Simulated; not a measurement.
# SBr3, r2SCAN: a self-consistent calculation at fixed positions

Program: an electronic-structure code (development build), plane waves with its own PAW datasets. The system is an isolated atom, molecule or cluster in a periodic box.

## Input

Lengths are in Å, energies in eV and positions fractional. Keys for the starting density, mixing and convergence are left out.

```yaml
crystal:
  lattice:
    - [13.851895, 0.0, 0.0]
    - [0.0, 13.958028, 0.0]
    - [0.0, 0.0, 12.298219]
  atoms:
    - { symbol: S, position: [0.507564288, 0.51584142, 0.549243507] }
    - { symbol: Br, position: [0.450396965, 0.381935625, 0.471169602] }
    - { symbol: Br, position: [0.384862027, 0.618064375, 0.56651704] }
    - { symbol: Br, position: [0.615137973, 0.577844545, 0.43348296] }
kpoints:
  mp_grid: { grid: [1, 1, 1], shift: [0.0, 0.0, 0.0] }
magnetization:
  spin_polarized: false
scf:
  occupations: { method: fermi_dirac }
  lower_state_search: "off"
hamiltonian:
  pseudopotentials: { kind: paw }
  xc: r2scan
total_charge: 1
basis:
  ecutwfc: 500
```

## Result

- Free energy: -9277.2909 eV per cell, -2319.3227 eV per atom (its zero depends on the PAW datasets)
- Energy extrapolated to zero smearing: -9277.2909 eV per cell
- Valence electrons: 26
- k-points at the start of the run: 1
- Spin: not polarised

Electrons near each atom are the smooth valence density's integral over a sphere (radii in Å: S 1.32, Br 1.40). The spheres may overlap, only waves up to 11 Å⁻¹ are summed, and the values aren't ionic charges.

| Atom | Electrons |
|---|---|
| S 1 | 5.21 |
| Br 2 | 5.95 |
| Br 3 | 5.96 |
| Br 4 | 5.95 |

Long-wave Fourier components of the smooth valence density, as its integral over the cell times exp(-iG·r), in electrons:

| h k l | d, Å | Re | Im |
|---|---|---|---|
| 0 1 0 | 13.958 | -20.8 | 3.58 |
| 1 0 0 | 13.852 | -21.4 | -1.72 |
| 0 0 1 | 12.298 | -23.2 | 0.50 |
| 1 1 0 | 9.832 | 16.8 | -1.31 |
| 1 -1 0 | 9.832 | 17.7 | 2.53 |
| 0 1 1 | 9.227 | 17.2 | -3.23 |
| 0 1 -1 | 9.227 | 20.0 | -2.46 |
| 1 0 1 | 9.197 | 22.0 | 1.07 |
| 1 0 -1 | 9.197 | 16.4 | 2.11 |
| 1 1 1 | 7.679 | -16.0 | 3.23 |
| 1 1 -1 | 7.679 | -13.9 | -1.58 |
| 1 -1 1 | 7.679 | -19.3 | -3.48 |
| 1 -1 -1 | 7.679 | -12.5 | -0.55 |
| 0 2 0 | 6.979 | 9.15 | -5.65 |

This state isn't known to be the ground state.
